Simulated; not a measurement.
# Sr2Cr2S6, r2SCAN: a self-consistent calculation at fixed positions

Program: an electronic-structure code (development build), plane waves with its own PAW datasets. The cell is a known structure type with other elements put in, at an estimated volume. It was generated, and needn't be a real material.

## Input

Lengths are in Å, energies in eV and positions fractional. Keys for the starting density, mixing and convergence are left out.

```yaml
crystal:
  lattice:
    - [4.38642006, 0.0, 0.0]
    - [0.0, 8.77284011, 0.0]
    - [0.0, 0.0, 4.38642006]
  atoms:
    - { symbol: Sr, position: [0.0, 0.0, 0.0] }
    - { symbol: Sr, position: [0.0, 0.5, 0.0] }
    - { symbol: Cr, position: [0.5, 0.25, 0.5] }
    - { symbol: Cr, position: [0.5, 0.75, 0.5] }
    - { symbol: S, position: [0.5, 0.0, 0.5] }
    - { symbol: S, position: [0.5, 0.5, 0.5] }
    - { symbol: S, position: [0.0, 0.25, 0.5] }
    - { symbol: S, position: [0.0, 0.75, 0.5] }
    - { symbol: S, position: [0.5, 0.25, 0.0] }
    - { symbol: S, position: [0.5, 0.75, 0.0] }
kpoints:
  mp_grid: { grid: [4, 2, 4], shift: [0.0, 0.0, 0.0] }
magnetization:
  spin_polarized: true
scf:
  occupations: { method: fermi_dirac }
hamiltonian:
  pseudopotentials: { kind: paw }
  xc: r2scan
total_charge: -1
basis:
  ecutwfc: 500
```

## Result

- Free energy: -19309.4280 eV per cell, -1930.9428 eV per atom (its zero depends on the PAW datasets)
- Energy extrapolated to zero smearing: -19309.3617 eV per cell
- Valence electrons: 85
- k-points at the start of the run: 20 (the crystal's symmetry wasn't imposed)
- Spin: collinear
- Total spin moment of the cell: about 0.0 μB

Electrons near each atom are the smooth valence density's integral over a sphere (radii in Å: Sr 1.40, Cr 1.40, S 1.32). The spheres may overlap, only waves up to 11 Å⁻¹ are summed, and the values aren't ionic charges. The spin moments are the program's own, from other spheres that don't overlap.

| Atom | Electrons | Spin moment, μB |
|---|---|---|
| Sr 1 | 8.10 | 0.00 |
| Sr 2 | 8.10 | 0.00 |
| Cr 3 | 14.46 | 2.24 |
| Cr 4 | 14.46 | -2.24 |
| S 5 | 5.72 | 0.00 |
| S 6 | 5.72 | 0.00 |
| S 7 | 5.73 | 0.03 |
| S 8 | 5.73 | -0.03 |
| S 9 | 5.73 | 0.03 |
| S 10 | 5.73 | -0.03 |

Long-wave Fourier components of the smooth valence density, as its integral over the cell times exp(-iG·r), in electrons:

| h k l | d, Å | Re | Im |
|---|---|---|---|
| 0 0 1 | 4.386 | -17.8 | 0.00 |
| 1 0 0 | 4.386 | -17.8 | 0.00 |
| 0 2 0 | 4.386 | -17.9 | 0.00 |
| 1 0 1 | 3.102 | 22.9 | 0.00 |
| 1 0 -1 | 3.102 | 22.9 | 0.00 |
| 0 2 1 | 3.102 | 22.9 | 0.00 |
| 0 2 -1 | 3.102 | 22.9 | 0.00 |
| 1 2 0 | 3.102 | 22.9 | 0.00 |
| 1 -2 0 | 3.102 | 22.9 | 0.00 |
| 1 2 1 | 2.533 | 2.14 | 0.00 |
| 1 2 -1 | 2.533 | 2.14 | 0.00 |
| 1 -2 1 | 2.533 | 2.14 | 0.00 |
| 1 -2 -1 | 2.533 | 2.14 | 0.00 |
| 0 0 2 | 2.193 | 27.6 | 0.00 |

This state isn't known to be the ground state.
